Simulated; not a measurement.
# Ta2S5Cd2, PBEsol: a self-consistent calculation at fixed positions

Program: an electronic-structure code (development build), plane waves with its own PAW datasets. The cell is a crystal's, with a point defect. It was generated, and needn't be a real material.

## Input

Lengths are in Å, energies in eV and positions fractional. Keys for the starting density, mixing and convergence are left out.

```yaml
crystal:
  lattice:
    - [3.395505, -0.056997, -0.044759]
    - [1.816463, -7.079418, -0.038272]
    - [0.102745, -0.017516, -7.915227]
  atoms:
    - { symbol: Ta, position: [0.244712, 0.483295, 0.753316] }
    - { symbol: Ta, position: [0.749517, 0.518632, 0.244982] }
    - { symbol: S, position: [0.92262, 0.184863, 0.765946] }
    - { symbol: S, position: [0.121403, 0.770285, 0.25419] }
    - { symbol: Cd, position: [0.013002, 0.008201, 0.484998] }
    - { symbol: Cd, position: [0.024315, 0.994065, 0.007039] }
    - { symbol: S, position: [0.692854, 0.631706, 0.584613] }
    - { symbol: S, position: [0.336491, 0.343193, 0.071362] }
    - { symbol: S, position: [0.683043, 0.659639, 0.924597] }
kpoints:
  mp_grid: { grid: [6, 3, 3], shift: [0.5, 0.0, 0.5] }
magnetization:
  spin_polarized: false
scf:
  occupations: { method: fermi_dirac, width: 0.0307 }
  lower_state_search: "off"
hamiltonian:
  pseudopotentials: { kind: paw }
  xc: pbesol
basis:
  ecutwfc: 420
```

## Result

- Free energy: -40409.5496 eV per cell, -4489.9500 eV per atom (its zero depends on the PAW datasets)
- Energy extrapolated to zero smearing: -40409.5402 eV per cell
- Valence electrons: 96
- k-points at the start of the run: 27
- Spin: not polarised

Electrons near each atom are the smooth valence density's integral over a sphere (radii in Å: Ta 1.40, S 1.32, Cd 1.40). The spheres may overlap, only waves up to 11 Å⁻¹ are summed, and the values aren't ionic charges.

| Atom | Electrons |
|---|---|
| Ta 1 | 11.24 |
| Ta 2 | 11.13 |
| S 3 | 5.40 |
| S 4 | 5.51 |
| Cd 5 | 18.67 |
| Cd 6 | 18.78 |
| S 7 | 5.49 |
| S 8 | 5.40 |
| S 9 | 5.43 |

Long-wave Fourier components of the smooth valence density, as its integral over the cell times exp(-iG·r), in electrons:

| h k l | d, Å | Re | Im |
|---|---|---|---|
| 0 0 1 | 7.913 | 5.99 | 0.19 |
| 0 1 0 | 7.048 | 7.92 | 4.08 |
| 0 1 1 | 5.273 | 3.64 | -4.64 |
| 0 1 -1 | 5.253 | -7.92 | 0.81 |
| 0 0 2 | 3.957 | 12.9 | -0.86 |
| 0 2 0 | 3.524 | 36.0 | -5.59 |
| 0 1 2 | 3.456 | 37.4 | 4.22 |
| 0 1 -2 | 3.445 | 40.4 | -3.42 |
| 1 1 0 | 3.324 | 26.9 | -6.00 |
| 1 0 0 | 3.274 | 29.3 | -1.10 |
| 0 2 1 | 3.224 | 1.96 | 3.63 |
| 0 2 -1 | 3.215 | -5.11 | 6.06 |
| 1 1 1 | 3.094 | -7.84 | -0.64 |
| 1 0 1 | 3.052 | 5.22 | -4.25 |

This state isn't known to be the ground state.
